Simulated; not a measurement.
# O2Eu2Sn2, HSE06: a self-consistent calculation at fixed positions

Program: an electronic-structure code (development build), plane waves with its own PAW datasets. The cell is a known structure type with other elements put in, at an estimated volume. It was generated, and needn't be a real material.

## Input

Lengths are in Å, energies in eV and positions fractional. Keys for the starting density, mixing and convergence are left out.

```yaml
crystal:
  lattice:
    - [4.079608, 0.0, 0.0]
    - [0.0, 4.079608, 0.0]
    - [0.0, 0.0, 8.355076]
  atoms:
    - { symbol: O, position: [0.25, 0.25, 0.1681] }
    - { symbol: O, position: [0.75, 0.75, 0.8319] }
    - { symbol: Eu, position: [0.25, 0.25, 0.83066] }
    - { symbol: Eu, position: [0.75, 0.75, 0.16934] }
    - { symbol: Sn, position: [0.25, 0.25, 0.44808] }
    - { symbol: Sn, position: [0.75, 0.75, 0.55192] }
kpoints:
  mp_grid: { grid: [3, 3, 1], shift: [0, 0, 0] }
magnetization:
  spin_polarized: false
scf:
  occupations: { method: fermi_dirac }
hamiltonian:
  pseudopotentials: { kind: paw }
  xc: hse06
basis:
  ecutwfc: 420
```

## Result

The hybrid ran on the mesh above. Its free energy and density were then corrected to a 5×5×2 mesh, by adding the change that a PBE run showed between the two meshes.

- Free energy: -30713.5317 eV per cell, -5118.9220 eV per atom (its zero depends on the PAW datasets)
- Valence electrons: 74
- Spin: not polarised

Electrons near each atom are the smooth valence density's integral over a sphere (radii in Å: O 0.95, Eu 1.40, Sn 1.40). The spheres may overlap, only waves up to 11 Å⁻¹ are summed, and the values aren't ionic charges.

| Atom | Electrons |
|---|---|
| O 1 | 5.53 |
| O 2 | 5.53 |
| Eu 3 | 14.49 |
| Eu 4 | 14.49 |
| Sn 5 | 12.24 |
| Sn 6 | 12.24 |

Long-wave Fourier components of the smooth valence density, as its integral over the cell times exp(-iG·r), in electrons:

| h k l | d, Å | Re | Im |
|---|---|---|---|
| 0 0 1 | 8.355 | -3.83 | 0.00 |
| 0 0 2 | 4.178 | -1.77 | 0.00 |
| 0 1 1 | 3.666 | 4.69 | 0.00 |
| 0 1 -1 | 3.666 | -4.70 | 0.00 |
| 1 0 1 | 3.666 | 4.69 | 0.00 |
| 1 0 -1 | 3.666 | -4.70 | 0.00 |
| 0 1 2 | 2.919 | 17.7 | -0.01 |
| 0 1 -2 | 2.919 | -17.7 | 0.01 |
| 1 0 2 | 2.919 | 17.7 | 0.01 |
| 1 0 -2 | 2.919 | -17.7 | -0.01 |
| 1 1 0 | 2.885 | -43.0 | 0.00 |
| 1 -1 0 | 2.885 | 43.1 | 0.01 |
| 0 0 3 | 2.785 | -34.9 | 0.00 |
| 1 1 1 | 2.727 | 1.34 | 0.00 |

A later search on this cell and these settings reached a lower state, so the state above isn't the ground state.
